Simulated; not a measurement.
# As4Cu6K, PBE: a self-consistent calculation at fixed positions

Program: an electronic-structure code (development build), plane waves with its own PAW datasets. The system is an isolated atom, molecule or cluster in a periodic box.

## Input

Lengths are in Å, energies in eV and positions fractional. Keys for the starting density, mixing and convergence are left out.

```yaml
crystal:
  lattice:
    - [17.135489, 0.0, 0.0]
    - [0.0, 17.135489, 0.0]
    - [0.0, 0.0, 17.135489]
  atoms:
    - { symbol: As, position: [0.5, 0.310109681, 0.481931801] }
    - { symbol: As, position: [0.335549984, 0.594945159, 0.481931801] }
    - { symbol: Cu, position: [0.335549984, 0.5, 0.393997355], spin: 1 }
    - { symbol: Cu, position: [0.417774992, 0.357582261, 0.393997355], spin: 1 }
    - { symbol: As, position: [0.664450016, 0.594945159, 0.481931801] }
    - { symbol: Cu, position: [0.664450016, 0.5, 0.393997355], spin: 1 }
    - { symbol: Cu, position: [0.582225008, 0.357582261, 0.393997355], spin: 1 }
    - { symbol: As, position: [0.5, 0.5, 0.688054422] }
    - { symbol: Cu, position: [0.417774992, 0.642417739, 0.393997355], spin: 1 }
    - { symbol: Cu, position: [0.582225008, 0.642417739, 0.393997355], spin: 1 }
    - { symbol: K, position: [0.5, 0.5, 0.5] }
kpoints:
  mp_grid: { grid: [1, 1, 1], shift: [0.0, 0.0, 0.0] }
magnetization:
  spin_polarized: true
scf:
  occupations: { method: gaussian, width: 0.0375 }
hamiltonian:
  pseudopotentials: { kind: paw }
  xc: pbe
basis:
  ecutwfc: 420
```

## Result

- Free energy: -60699.2297 eV per cell, -5518.1118 eV per atom (its zero depends on the PAW datasets)
- Energy extrapolated to zero smearing: -60699.2297 eV per cell
- Valence electrons: 183
- k-points at the start of the run: 1
- Spin: collinear
- Total spin moment of the cell: about -1.0 μB

Electrons near each atom are the smooth valence density's integral over a sphere (radii in Å: As 1.40, Cu 1.40, K 1.40). The spheres may overlap, only waves up to 11 Å⁻¹ are summed, and the values aren't ionic charges. The spin moments are the program's own, from other spheres that don't overlap.

| Atom | Electrons | Spin moment, μB |
|---|---|---|
| As 1 | 13.99 | 0.15 |
| As 2 | 13.99 | 0.15 |
| Cu 3 | 18.29 | 0.06 |
| Cu 4 | 18.29 | 0.06 |
| As 5 | 13.99 | 0.15 |
| Cu 6 | 18.29 | 0.06 |
| Cu 7 | 18.29 | 0.06 |
| As 8 | 13.49 | -1.92 |
| Cu 9 | 18.29 | 0.06 |
| Cu 10 | 18.29 | 0.06 |
| K 11 | 7.85 | 0.01 |

Long-wave Fourier components of the smooth valence density, as its integral over the cell times exp(-iG·r), in electrons:

| h k l | d, Å | Re | Im |
|---|---|---|---|
| 0 0 1 | 17.136 | -147 | -61.0 |
| 0 1 0 | 17.136 | -138 | 2.91 |
| 1 0 0 | 17.136 | -138 | 0.00 |
| 0 1 1 | 12.117 | 110 | 38.8 |
| 0 1 -1 | 12.117 | 109 | -44.4 |
| 1 0 1 | 12.117 | 109 | 41.6 |
| 1 0 -1 | 12.117 | 109 | -41.6 |
| 1 1 0 | 12.117 | 100 | 5.23 |
| 1 -1 0 | 12.117 | 100 | -5.23 |
| 1 1 1 | 9.893 | -76.9 | -30.3 |
| 1 1 -1 | 9.893 | -78.2 | 20.1 |
| 1 -1 1 | 9.893 | -78.2 | -20.1 |
| 1 -1 -1 | 9.893 | -76.9 | 30.3 |
| 0 0 2 | 8.568 | 65.9 | 106 |

This state isn't known to be the ground state.
